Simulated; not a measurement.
# H2Ce, a composed functional: a self-consistent calculation at fixed positions

Program: an electronic-structure code (development build), plane waves with its own PAW datasets. The cell is a known structure type with other elements put in, at an estimated volume. It was generated, and needn't be a real material.

## Input

Lengths are in Å, energies in eV and positions fractional. Keys for the starting density, mixing and convergence are left out.

```yaml
crystal:
  lattice:
    - [-1.984734, 1.984734, 2.53444]
    - [1.984734, -1.984734, 2.53444]
    - [1.984734, 1.984734, -2.53444]
  atoms:
    - { symbol: H, position: [0.75, 0.25, 0.5] }
    - { symbol: H, position: [0.25, 0.75, 0.5] }
    - { symbol: Ce, position: [0.0, 0.0, 0.0] }
kpoints:
  mp_grid: { grid: [4, 4, 4], shift: [0, 0, 0] }
magnetization:
  spin_polarized: false
scf:
  occupations: { method: fermi_dirac, width: 0.1226 }
hamiltonian:
  pseudopotentials: { kind: paw }
  xc: { preset: r2scan0, exx: 0.063 }
basis:
  ecutwfc: 500
```

## Result

The hybrid ran on the mesh above. Its free energy and density were then corrected to a 6×6×6 mesh, by adding the change that an r2SCAN run showed between the two meshes.

- Free energy: -6622.8841 eV per cell, -2207.6280 eV per atom (its zero depends on the PAW datasets)
- Valence electrons: 14
- k-points at the start of the run: 13
- Spin: not polarised

Electrons near each atom are the smooth valence density's integral over a sphere (radii in Å: H 0.66, Ce 1.40). The spheres may overlap, only waves up to 11 Å⁻¹ are summed, and the values aren't ionic charges.

| Atom | Electrons |
|---|---|
| H 1 | 0.70 |
| H 2 | 0.70 |
| Ce 3 | 9.24 |

Long-wave Fourier components of the smooth valence density, as the integral over the cell of the density times exp(-iG·r), in electrons:

| h k l | d, Å | Re | Im |
|---|---|---|---|
| 1 0 -1 | 3.125 | 4.74 | 0.00 |
| 0 1 0 | 3.125 | 4.74 | 0.00 |
| 0 1 -1 | 3.125 | 4.74 | 0.00 |
| 1 0 0 | 3.125 | 4.74 | 0.00 |
| 0 0 1 | 2.807 | 2.59 | 0.00 |
| 1 -1 0 | 2.807 | 2.59 | 0.00 |
| 1 1 -1 | 2.534 | 1.98 | 0.00 |
| 1 -1 -1 | 1.985 | 2.46 | 0.00 |
| 1 -1 1 | 1.985 | 2.46 | 0.00 |
| 0 2 -1 | 1.881 | 1.99 | 0.00 |
| 1 1 0 | 1.881 | 1.99 | 0.00 |
| 1 1 -2 | 1.881 | 1.99 | 0.00 |
| 2 0 -1 | 1.881 | 1.99 | 0.00 |
| 0 1 1 | 1.675 | 0.38 | 0.00 |

This state isn't known to be the ground state. Spin polarisation was switched off, and a magnetic state may lie much lower.
